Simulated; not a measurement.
# Pd4Si4Th2, PBE: a self-consistent calculation at fixed positions

Program: an electronic-structure code (development build), plane waves with its own PAW datasets. The cell is strained, with displaced atoms. It was generated, and needn't be a real material.

## Input

Lengths are in Å, energies in eV and positions fractional. Keys for the starting density, mixing and convergence are left out.

```yaml
crystal:
  lattice:
    - [-2.089905, 2.063817, 4.887445]
    - [4.093517, -0.002466, -0.035381]
    - [2.084972, 6.245129, -4.912182]
  atoms:
    - { symbol: Pd, position: [0.105858, 0.225817, 0.599046] }
    - { symbol: Pd, position: [0.577971, 0.23542, 0.132281] }
    - { symbol: Pd, position: [0.337775, 0.778788, 0.881356] }
    - { symbol: Pd, position: [0.865977, 0.740053, 0.377784] }
    - { symbol: Si, position: [0.080265, 0.416168, 0.336699] }
    - { symbol: Si, position: [0.500697, 0.411253, 0.804853] }
    - { symbol: Si, position: [0.435334, 0.550228, 0.188363] }
    - { symbol: Si, position: [0.972602, 0.660234, 0.668679] }
    - { symbol: Th, position: [0.03773, 0.020767, 0.002096] }
    - { symbol: Th, position: [0.467914, 0.021852, 0.470515] }
kpoints:
  mp_grid: { grid: [4, 5, 3], shift: [0.5, 0.5, 0.0] }
magnetization:
  spin_polarized: false
scf:
  occupations: { method: fermi_dirac }
  lower_state_search: "off"
hamiltonian:
  pseudopotentials: { kind: paw }
  xc: pbe
basis:
  ecutwfc: 420
```

## Result

- Free energy: -56904.8647 eV per cell, -5690.4865 eV per atom (its zero depends on the PAW datasets)
- Energy extrapolated to zero smearing: -56904.7875 eV per cell
- Valence electrons: 112
- k-points at the start of the run: 30
- Spin: not polarised

Electrons near each atom are the smooth valence density's integral over a sphere (radii in Å: Pd 1.40, Si 1.40, Th 1.40). The spheres may overlap, only waves up to 11 Å⁻¹ are summed, and the values aren't ionic charges.

| Atom | Electrons |
|---|---|
| Pd 1 | 18.20 |
| Pd 2 | 17.97 |
| Pd 3 | 17.97 |
| Pd 4 | 17.92 |
| Si 5 | 4.36 |
| Si 6 | 3.75 |
| Si 7 | 4.78 |
| Si 8 | 4.33 |
| Th 9 | 8.65 |
| Th 10 | 8.71 |

Long-wave Fourier components of the smooth valence density, as its integral over the cell times exp(-iG·r), in electrons:

| h k l | d, Å | Re | Im |
|---|---|---|---|
| 0 0 1 | 7.660 | -2.88 | -4.77 |
| 1 0 0 | 5.105 | 0.44 | -9.24 |
| 1 0 -1 | 4.875 | -45.6 | -11.2 |
| 0 0 2 | 3.830 | 11.2 | 2.67 |
| 1 0 1 | 3.814 | 2.03 | 0.13 |
| 1 -1 -1 | 3.797 | 2.96 | -0.57 |
| 0 1 0 | 3.751 | 10.2 | -1.33 |
| 1 -1 0 | 3.619 | 0.84 | -8.92 |
| 0 1 1 | 3.595 | -0.90 | 3.50 |
| 1 0 -2 | 3.539 | 4.59 | -6.80 |
| 1 -1 -2 | 3.221 | 0.84 | 8.28 |
| 0 1 -1 | 3.181 | 3.86 | -0.57 |
| 1 -1 1 | 2.917 | -34.3 | -5.64 |
| 0 1 2 | 2.914 | -33.2 | -2.58 |

This state isn't known to be the ground state.
